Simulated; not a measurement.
# NiF6Pt, a composed functional: a self-consistent calculation at fixed positions

Program: an electronic-structure code (development build), plane waves with its own PAW datasets. The cell matches entry 1536617 of the Crystallography Open Database, at 1.019 times its volume per atom.

## Input

Lengths are in Å, energies in eV and positions fractional. Keys for the starting density, mixing and convergence are left out.

```yaml
crystal:
  lattice:
    - [2.48061621, 1.43218603, 4.5888884]
    - [-2.48061621, 1.43218603, 4.5888884]
    - [0.0, -2.86437206, 4.5888884]
  atoms:
    - { symbol: Ni, position: [0.5, 0.5, 0.5] }
    - { symbol: F, position: [0.242, 0.627, 0.882] }
    - { symbol: F, position: [0.882, 0.242, 0.627] }
    - { symbol: F, position: [0.627, 0.882, 0.242] }
    - { symbol: F, position: [0.758, 0.373, 0.118] }
    - { symbol: F, position: [0.118, 0.758, 0.373] }
    - { symbol: F, position: [0.373, 0.118, 0.758] }
    - { symbol: Pt, position: [0.0, 0.0, 0.0] }
kpoints:
  mp_grid: { grid: [5, 5, 5], shift: [0.0, 0.0, 0.0] }
magnetization:
  spin_polarized: false
scf:
  occupations: { method: gaussian, width: 0.0641 }
  lower_state_search: "off"
hamiltonian:
  pseudopotentials: { kind: paw }
  xc: { exchange: { b88: 0.29, rpbe: 0.71 }, correlation: pbe }
basis:
  ecutwfc: 420
```

## Result

- Free energy: -23245.6018 eV per cell, -2905.7002 eV per atom (its zero depends on the PAW datasets)
- Energy extrapolated to zero smearing: -23245.5825 eV per cell
- Valence electrons: 78
- k-points at the start of the run: 23
- Spin: not polarised

Electrons near each atom are the smooth valence density's integral over a sphere (radii in Å: Ni 1.38, F 0.96, Pt 1.40). The spheres may overlap, only waves up to 11 Å⁻¹ are summed, and the values aren't ionic charges.

| Atom | Electrons |
|---|---|
| Ni 1 | 17.81 |
| F 2 | 6.75 |
| F 3 | 6.75 |
| F 4 | 6.75 |
| F 5 | 6.75 |
| F 6 | 6.75 |
| F 7 | 6.75 |
| Pt 8 | 17.85 |

Long-wave Fourier components of the smooth valence density, as its integral over the cell times exp(-iG·r), in electrons:

| h k l | d, Å | Re | Im |
|---|---|---|---|
| 1 1 1 | 4.589 | -1.34 | 0.00 |
| 0 1 0 | 4.101 | -0.78 | 0.00 |
| 1 0 0 | 4.101 | -0.78 | 0.00 |
| 0 0 1 | 4.101 | -0.78 | 0.00 |
| 0 1 1 | 3.645 | 31.3 | 0.00 |
| 1 0 1 | 3.645 | 31.3 | 0.00 |
| 1 1 0 | 3.645 | 31.3 | 0.00 |
| 1 1 2 | 2.686 | 18.2 | 0.00 |
| 1 2 1 | 2.686 | 18.2 | 0.00 |
| 2 1 1 | 2.686 | 18.2 | 0.00 |
| 1 -1 0 | 2.481 | 7.26 | 0.00 |
| 0 1 -1 | 2.481 | 7.26 | 0.00 |
| 1 0 -1 | 2.481 | 7.26 | 0.00 |
| 1 2 2 | 2.318 | -4.41 | 0.00 |

This state isn't known to be the ground state.
